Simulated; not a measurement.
# TeO2Dy2, LDA with spin-orbit coupling: a self-consistent calculation at fixed positions

Program: an electronic-structure code (development build), plane waves with its own PAW datasets. The cell matches entry 1522153 of the Crystallography Open Database, at 1.006 times its volume per atom.

## Input

Lengths are in Å, energies in eV and positions fractional. Keys for the starting density, mixing and convergence are left out.

```yaml
crystal:
  lattice:
    - [0.0, 3.93174, 0.0]
    - [3.93174, 0.0, 0.0]
    - [1.96587, 1.96587, -6.214682]
  atoms:
    - { symbol: Te, position: [0.0, 0.0, 0.0] }
    - { symbol: O, position: [0.25, 0.75, 0.5] }
    - { symbol: O, position: [0.75, 0.25, 0.5] }
    - { symbol: Dy, position: [0.33839, 0.33839, 0.32322], spin: 5, spin_axis: [0.0, 1.0, 0.0] }
    - { symbol: Dy, position: [0.66161, 0.66161, 0.67678], spin: 5, spin_axis: [0.0, 1.0, 0.0] }
kpoints:
  mp_grid: { grid: [5, 5, 3], shift: [0.0, 0.0, 0.0] }
magnetization:
  noncollinear: true
  spin_orbit: true
scf:
  occupations: { method: fermi_dirac }
hamiltonian:
  pseudopotentials: { kind: paw_fr }
  xc: lda
basis:
  ecutwfc: 420
```

## Result

- Free energy: -28754.2477 eV per cell, -5750.8495 eV per atom (its zero depends on the PAW datasets)
- Energy extrapolated to zero smearing: -28753.9947 eV per cell
- Valence electrons: 68
- k-points at the start of the run: 38
- Spin: spinor wavefunctions
- Total spin moment of the cell: about (0.0, 9.7, 0.0) μB

Electrons near each atom are the smooth valence density's integral over a sphere (radii in Å: Te 1.40, O 0.95, Dy 1.40). The spheres may overlap, only waves up to 11 Å⁻¹ are summed, and the values aren't ionic charges. The spin moments are the program's own, under a smooth weight round each atom that overlaps its neighbours', so an atom can show some of a neighbour's spin and they needn't add up to the total.

| Atom | Electrons | Spin moment (x, y, z), μB |
|---|---|---|
| Te 1 | 14.17 | 0.00, 0.05, 0.00 |
| O 2 | 5.71 | 0.00, 0.22, 0.00 |
| O 3 | 5.71 | 0.00, 0.22, 0.00 |
| Dy 4 | 17.91 | 0.00, 4.58, -0.01 |
| Dy 5 | 17.91 | 0.00, 4.58, -0.01 |

Long-wave Fourier components of the smooth valence density, as its integral over the cell times exp(-iG·r), in electrons:

| h k l | d, Å | Re | Im |
|---|---|---|---|
| 0 0 1 | 6.215 | -12.9 | 0.00 |
| 0 1 0 | 3.749 | -3.95 | 0.00 |
| 0 1 1 | 3.749 | -3.95 | 0.00 |
| 1 0 0 | 3.749 | -3.96 | 0.00 |
| 1 0 1 | 3.749 | -3.96 | 0.00 |
| 0 0 2 | 3.107 | 3.36 | 0.00 |
| 0 1 2 | 2.852 | 33.1 | 0.00 |
| 0 1 -1 | 2.852 | 33.1 | 0.00 |
| 1 0 2 | 2.852 | 33.1 | 0.00 |
| 1 0 -1 | 2.852 | 33.1 | 0.00 |
| 1 1 1 | 2.780 | 23.9 | 0.00 |
| 1 -1 0 | 2.780 | 23.9 | 0.00 |
| 1 1 0 | 2.538 | 6.15 | 0.00 |
| 1 1 2 | 2.538 | 6.15 | 0.00 |

This state isn't known to be the ground state. An open f shell has many self-consistent states, and a run often ends in a higher one.
